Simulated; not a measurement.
# F6VHf, PBE: a self-consistent calculation at fixed positions

Program: an electronic-structure code (development build), plane waves with its own PAW datasets. The cell matches entry 1532184 of the Crystallography Open Database, at 0.974 times its volume per atom.

## Input

Lengths are in Å, energies in eV and positions fractional. Keys for the starting density, mixing and convergence are left out.

```yaml
crystal:
  lattice:
    - [0.0, 3.985367, 3.985367]
    - [3.985367, 0.0, 3.985367]
    - [3.985367, 3.985367, 0.0]
  atoms:
    - { symbol: F, position: [0.24491, 0.24491, 0.75509] }
    - { symbol: F, position: [0.75509, 0.75509, 0.24491] }
    - { symbol: F, position: [0.75509, 0.24491, 0.24491] }
    - { symbol: F, position: [0.24491, 0.75509, 0.75509] }
    - { symbol: F, position: [0.24491, 0.75509, 0.24491] }
    - { symbol: F, position: [0.75509, 0.24491, 0.75509] }
    - { symbol: V, position: [0.5, 0.5, 0.5] }
    - { symbol: Hf, position: [0.0, 0.0, 0.0] }
kpoints:
  mp_grid: { grid: [4, 4, 4], shift: [0.0, 0.0, 0.0] }
magnetization:
  spin_polarized: false
scf:
  occupations: { method: fermi_dirac, width: 0.046 }
  lower_state_search: "off"
hamiltonian:
  pseudopotentials: { kind: paw }
  xc: pbe
basis:
  ecutwfc: 420
```

## Result

- Free energy: -23491.6247 eV per cell, -2936.4531 eV per atom (its zero depends on the PAW datasets)
- Energy extrapolated to zero smearing: -23491.5713 eV per cell
- Valence electrons: 81
- k-points at the start of the run: 8
- Spin: not polarised

Electrons near each atom are the smooth valence density's integral over a sphere (radii in Å: F 0.96, V 1.40, Hf 1.40). The spheres may overlap, only waves up to 11 Å⁻¹ are summed, and the values aren't ionic charges.

| Atom | Electrons |
|---|---|
| F 1 | 6.79 |
| F 2 | 6.79 |
| F 3 | 6.79 |
| F 4 | 6.79 |
| F 5 | 6.79 |
| F 6 | 6.79 |
| V 7 | 12.41 |
| Hf 8 | 24.94 |

Long-wave Fourier components of the smooth valence density, as its integral over the cell times exp(-iG·r), in electrons:

| h k l | d, Å | Re | Im |
|---|---|---|---|
| 0 0 1 | 4.602 | 12.0 | 0.00 |
| 0 1 0 | 4.602 | 12.0 | 0.00 |
| 1 0 0 | 4.602 | 12.0 | 0.00 |
| 1 1 1 | 4.602 | 12.0 | 0.00 |
| 0 1 1 | 3.985 | 42.1 | 0.00 |
| 1 0 1 | 3.985 | 42.1 | 0.00 |
| 1 1 0 | 3.985 | 42.1 | 0.00 |
| 1 2 1 | 2.818 | 14.1 | 0.00 |
| 2 1 1 | 2.818 | 14.1 | 0.00 |
| 0 1 -1 | 2.818 | 14.1 | 0.00 |
| 1 0 -1 | 2.818 | 14.1 | 0.00 |
| 1 1 2 | 2.818 | 14.1 | 0.00 |
| 1 -1 0 | 2.818 | 14.1 | 0.00 |
| 0 1 2 | 2.403 | 7.41 | 0.00 |

This state isn't known to be the ground state.
